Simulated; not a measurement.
# PdMg, a composed functional: a self-consistent calculation at fixed positions

Program: an electronic-structure code (development build), plane waves with its own PAW datasets. The cell matches entry 1538006 of the Crystallography Open Database, at 0.978 times its volume per atom.

## Input

Lengths are in Å, energies in eV and positions fractional. Keys for the starting density, mixing and convergence are left out.

```yaml
crystal:
  lattice:
    - [3.136697, 0.0, 0.0]
    - [0.0, 3.136697, 0.0]
    - [0.0, 0.0, 3.136697]
  atoms:
    - { symbol: Pd, position: [0.5, 0.5, 0.5] }
    - { symbol: Mg, position: [0.0, 0.0, 0.0] }
kpoints:
  mp_grid: { grid: [4, 4, 4], shift: [0, 0, 0] }
magnetization:
  spin_polarized: false
scf:
  occupations: { method: fermi_dirac }
hamiltonian:
  pseudopotentials: { kind: paw }
  xc:
    exchange: pbe
    correlation: pbe
    exx: { coeff: 0.413, omega: 0.117 }
basis:
  ecutwfc: 420
```

## Result

The hybrid ran on the mesh above. Its free energy and density were then corrected to a 6×6×6 mesh, by adding the change that a PBE run showed between the two meshes.

- Free energy: -8902.9366 eV per cell, -4451.4683 eV per atom (its zero depends on the PAW datasets)
- Valence electrons: 28
- k-points at the start of the run: 10
- Spin: not polarised

Electrons near each atom are the smooth valence density's integral over a sphere (radii in Å: Pd 1.40, Mg 1.40). The spheres may overlap, only waves up to 11 Å⁻¹ are summed, and the values aren't ionic charges.

| Atom | Electrons |
|---|---|
| Pd 1 | 17.42 |
| Mg 2 | 9.25 |

Long-wave Fourier components of the smooth valence density, as its integral over the cell times exp(-iG·r), in electrons:

| h k l | d, Å | Re | Im |
|---|---|---|---|
| 0 0 1 | 3.137 | -4.88 | 0.00 |
| 0 1 0 | 3.137 | -4.88 | 0.00 |
| 1 0 0 | 3.137 | -4.88 | 0.00 |
| 0 1 1 | 2.218 | 14.7 | 0.00 |
| 0 1 -1 | 2.218 | 14.7 | 0.00 |
| 1 0 1 | 2.218 | 14.7 | 0.00 |
| 1 0 -1 | 2.218 | 14.7 | 0.00 |
| 1 1 0 | 2.218 | 14.7 | 0.00 |
| 1 -1 0 | 2.218 | 14.7 | 0.00 |
| 1 1 1 | 1.811 | -0.91 | 0.00 |
| 1 1 -1 | 1.811 | -0.91 | 0.00 |
| 1 -1 1 | 1.811 | -0.91 | 0.00 |
| 1 -1 -1 | 1.811 | -0.91 | 0.00 |
| 0 0 2 | 1.568 | 9.51 | 0.00 |

This state isn't known to be the ground state.
